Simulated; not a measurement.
# Sr4Sn2S8, a composed functional: a self-consistent calculation at fixed positions

Program: an electronic-structure code (development build), plane waves with its own PAW datasets. The cell is a slab in vacuum. It was generated, and needn't be a real material.

## Input

Lengths are in Å, energies in eV and positions fractional. Keys for the starting density, mixing and convergence are left out.

```yaml
crystal:
  lattice:
    - [9.841456, 0.0, 0.0]
    - [-0.060437, 6.314341, 0.0]
    - [0.0, 0.0, 15.025995]
  atoms:
    - { symbol: Sr, position: [0.990492, 0.073552, 0.10814] }
    - { symbol: Sr, position: [0.494388, 0.093939, 0.107556] }
    - { symbol: Sr, position: [0.760937, 0.197171, 0.370365] }
    - { symbol: Sr, position: [0.229714, 0.660039, 0.214092] }
    - { symbol: Sn, position: [0.752896, 0.744131, 0.212554] }
    - { symbol: Sn, position: [0.242922, 0.112633, 0.382145] }
    - { symbol: S, position: [0.941489, 0.852485, 0.286979] }
    - { symbol: S, position: [0.068934, 0.580098, 0.062382] }
    - { symbol: S, position: [0.539331, 0.871462, 0.27491] }
    - { symbol: S, position: [0.425645, 0.575316, 0.062956] }
    - { symbol: S, position: [0.754327, 0.352127, 0.183935] }
    - { symbol: S, position: [0.25203, 0.225172, 0.237445] }
    - { symbol: S, position: [0.759548, 0.910079, 0.057239] }
    - { symbol: S, position: [0.241872, 0.06541, 0.012384] }
kpoints:
  mp_grid: { grid: [2, 3, 1], shift: [0.5, 0.0, 0.0] }
magnetization:
  spin_polarized: false
scf:
  occupations: { method: fermi_dirac }
  lower_state_search: "off"
hamiltonian:
  pseudopotentials: { kind: paw }
  xc:
    exchange: { pbe: { weight: 1.0, kappa: 0.635, mu: 0.1154 } }
    correlation: { pbe: { weight: 1.0, beta: 0.0595 } }
basis:
  ecutwfc: 420
```

## Result

- Free energy: -32847.1507 eV per cell, -2346.2250 eV per atom (its zero depends on the PAW datasets)
- Energy extrapolated to zero smearing: -32846.9532 eV per cell
- Valence electrons: 116
- k-points at the start of the run: 3
- Spin: not polarised

Electrons near each atom are the smooth valence density's integral over a sphere (radii in Å: Sr 1.40, Sn 1.40, S 1.32). The spheres may overlap, only waves up to 11 Å⁻¹ are summed, and the values aren't ionic charges.

| Atom | Electrons |
|---|---|
| Sr 1 | 8.10 |
| Sr 2 | 8.02 |
| Sr 3 | 7.94 |
| Sr 4 | 8.04 |
| Sn 5 | 12.39 |
| Sn 6 | 12.20 |
| S 7 | 5.37 |
| S 8 | 4.99 |
| S 9 | 5.24 |
| S 10 | 4.96 |
| S 11 | 5.20 |
| S 12 | 5.34 |
| S 13 | 5.25 |
| S 14 | 5.00 |

Long-wave Fourier components of the smooth valence density, as its integral over the cell times exp(-iG·r), in electrons:

| h k l | d, Å | Re | Im |
|---|---|---|---|
| 0 0 1 | 15.026 | 26.8 | -80.2 |
| 1 0 0 | 9.841 | 3.14 | -1.64 |
| 1 0 1 | 8.232 | 4.18 | -0.76 |
| 1 0 -1 | 8.232 | -4.50 | 3.32 |
| 0 0 2 | 7.513 | -16.7 | -17.7 |
| 0 1 0 | 6.314 | 25.0 | -0.10 |
| 1 0 2 | 5.972 | 7.37 | -10.2 |
| 1 0 -2 | 5.972 | -7.58 | -11.6 |
| 0 1 1 | 5.821 | 2.74 | -4.62 |
| 0 1 -1 | 5.821 | -5.04 | 24.5 |
| 1 -1 0 | 5.338 | 11.7 | -2.36 |
| 1 1 0 | 5.292 | -11.0 | 0.30 |
| 1 -1 1 | 5.030 | 0.61 | -2.71 |
| 1 -1 -1 | 5.030 | 1.98 | 13.6 |

This state isn't known to be the ground state.
